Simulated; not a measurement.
# Re2F2Br2, PBE: a self-consistent calculation at fixed positions

Program: an electronic-structure code (development build), plane waves with its own PAW datasets. The cell is a known structure type with other elements put in, then strained and with its atoms displaced. It was generated, and needn't be a real material.

## Input

Lengths are in Å, energies in eV and positions fractional. Keys for the starting density, mixing and convergence are left out.

```yaml
crystal:
  lattice:
    - [4.008675, -0.00944, 0.00684]
    - [-0.00944, 4.027392, 0.020297]
    - [0.012058, 0.035783, 6.991826]
  atoms:
    - { symbol: Re, position: [0.253086, 0.268153, 0.19549] }
    - { symbol: Re, position: [0.744952, 0.772042, 0.786529] }
    - { symbol: F, position: [0.253147, 0.751146, 0.008579] }
    - { symbol: F, position: [0.743266, 0.266058, 0.006922] }
    - { symbol: Br, position: [0.251694, 0.244344, 0.656059] }
    - { symbol: Br, position: [0.769465, 0.744892, 0.360002] }
kpoints:
  mp_grid: { grid: [5, 5, 3], shift: [0.0, 0.0, 0.0] }
magnetization:
  spin_polarized: false
scf:
  occupations: { method: tetrahedron }
  lower_state_search: "off"
hamiltonian:
  pseudopotentials: { kind: paw }
  xc: pbe
basis:
  ecutwfc: 420
```

## Result

- Free energy: -28908.0913 eV per cell, -4818.0152 eV per atom (its zero depends on the PAW datasets)
- Valence electrons: 58
- k-points at the start of the run: 38
- Spin: not polarised

Electrons near each atom are the smooth valence density's integral over a sphere (radii in Å: Re 1.40, F 0.96, Br 1.40). The spheres may overlap, only waves up to 11 Å⁻¹ are summed, and the values aren't ionic charges.

| Atom | Electrons |
|---|---|
| Re 1 | 13.00 |
| Re 2 | 13.00 |
| F 3 | 6.61 |
| F 4 | 6.61 |
| Br 5 | 5.96 |
| Br 6 | 5.95 |

Long-wave Fourier components of the smooth valence density, as its integral over the cell times exp(-iG·r), in electrons:

| h k l | d, Å | Re | Im |
|---|---|---|---|
| 0 0 1 | 6.992 | 13.7 | 0.16 |
| 0 1 0 | 4.027 | -0.30 | -0.02 |
| 1 0 0 | 4.009 | -0.44 | -0.05 |
| 0 1 1 | 3.505 | -12.7 | 1.22 |
| 0 0 2 | 3.496 | -6.27 | -2.72 |
| 1 0 1 | 3.483 | -13.1 | -1.78 |
| 0 1 -1 | 3.474 | 11.5 | -3.81 |
| 1 0 -1 | 3.472 | 11.6 | -0.83 |
| 1 -1 0 | 2.848 | 9.88 | 0.89 |
| 1 1 0 | 2.834 | -9.79 | 1.59 |
| 0 1 2 | 2.653 | -12.2 | 0.38 |
| 1 -1 -1 | 2.642 | -7.81 | -0.67 |
| 1 0 2 | 2.639 | -11.6 | -0.22 |
| 1 1 1 | 2.636 | 8.91 | -0.88 |

This state isn't known to be the ground state.
